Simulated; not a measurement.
# Sc2Ag2CsO10Ba2Nb3, LDA: a self-consistent calculation at fixed positions

Program: an electronic-structure code (development build), plane waves with its own PAW datasets. The cell is a stack of two films. It was generated, and needn't be a real material.

## Input

Lengths are in Å, energies in eV and positions fractional. Keys for the starting density, mixing and convergence are left out.

```yaml
crystal:
  lattice:
    - [4.462116, -0.057803, -0.014098]
    - [-0.048522, 3.702552, 0.00183]
    - [-0.066712, 0.010318, 20.955793]
  atoms:
    - { symbol: Sc, position: [0.29991, 0.324453, 0.060667] }
    - { symbol: Sc, position: [0.796132, 0.314752, 0.176482] }
    - { symbol: Ag, position: [0.803301, 0.851516, 0.058272] }
    - { symbol: Ag, position: [0.283422, 0.826829, 0.17777] }
    - { symbol: Cs, position: [0.679787, 0.633555, 0.864234] }
    - { symbol: O, position: [0.183505, 0.13208, 0.788414] }
    - { symbol: O, position: [0.214687, 0.143402, 0.934136] }
    - { symbol: O, position: [0.205069, 0.641816, 0.690606] }
    - { symbol: O, position: [0.680142, 0.171076, 0.693358] }
    - { symbol: O, position: [0.205215, 0.642821, 0.294222] }
    - { symbol: O, position: [0.691175, 0.132249, 0.303499] }
    - { symbol: Ba, position: [0.680301, 0.645823, 0.60062] }
    - { symbol: Ba, position: [0.685081, 0.625571, 0.388891] }
    - { symbol: Nb, position: [0.20677, 0.139174, 0.705693] }
    - { symbol: Nb, position: [0.202493, 0.126762, 0.288772] }
    - { symbol: O, position: [0.180896, 0.127334, 0.588944] }
    - { symbol: O, position: [0.209412, 0.16273, 0.408384] }
    - { symbol: O, position: [0.179859, 0.644274, 0.501785] }
    - { symbol: O, position: [0.669403, 0.111148, 0.499422] }
    - { symbol: Nb, position: [0.221476, 0.166998, 0.497549] }
kpoints:
  mp_grid: { grid: [4, 5, 1], shift: [0.5, 0.5, 0.5] }
magnetization:
  spin_polarized: false
scf:
  occupations: { method: fermi_dirac, width: 0.0368 }
  lower_state_search: "off"
hamiltonian:
  pseudopotentials: { kind: paw }
  xc: lda
basis:
  ecutwfc: 420
```

## Result

- Free energy: -55050.6486 eV per cell, -2752.5324 eV per atom (its zero depends on the PAW datasets)
- Energy extrapolated to zero smearing: -55050.6278 eV per cell
- Valence electrons: 188
- k-points at the start of the run: 10
- Spin: not polarised

Electrons near each atom are the smooth valence density's integral over a sphere (radii in Å: Sc 1.40, Ag 1.40, Cs 1.40, O 0.95, Ba 1.40, Nb 1.40). The spheres may overlap, only waves up to 11 Å⁻¹ are summed, and the values aren't ionic charges.

| Atom | Electrons |
|---|---|
| Sc 1 | 9.35 |
| Sc 2 | 9.47 |
| Ag 3 | 18.05 |
| Ag 4 | 18.24 |
| Cs 5 | 6.67 |
| O 6 | 5.70 |
| O 7 | 5.26 |
| O 8 | 5.85 |
| O 9 | 5.59 |
| O 10 | 5.87 |
| O 11 | 5.59 |
| Ba 12 | 7.42 |
| Ba 13 | 7.42 |
| Nb 14 | 12.40 |
| Nb 15 | 11.97 |
| O 16 | 5.68 |
| O 17 | 5.71 |
| O 18 | 5.89 |
| O 19 | 5.63 |
| Nb 20 | 12.61 |

Long-wave Fourier components of the smooth valence density, as its integral over the cell times exp(-iG·r), in electrons:

| h k l | d, Å | Re | Im |
|---|---|---|---|
| 0 0 1 | 20.956 | -11.2 | -23.6 |
| 0 0 2 | 10.478 | -5.04 | -28.1 |
| 0 0 3 | 6.985 | -2.21 | -10.9 |
| 0 0 4 | 5.239 | 9.58 | -1.21 |
| 1 0 0 | 4.461 | 6.82 | -32.3 |
| 1 0 -1 | 4.369 | 1.97 | 13.4 |
| 1 0 1 | 4.357 | -0.21 | 14.8 |
| 0 0 5 | 4.191 | -24.8 | -7.55 |
| 1 0 -2 | 4.114 | 0.50 | 16.4 |
| 1 0 2 | 4.095 | -0.50 | 12.7 |
| 1 0 -3 | 3.771 | -4.90 | 10.5 |
| 1 0 3 | 3.749 | 9.58 | 5.53 |
| 0 1 0 | 3.702 | 27.8 | -12.9 |
| 0 1 1 | 3.646 | 10.8 | 11.8 |

This state isn't known to be the ground state.
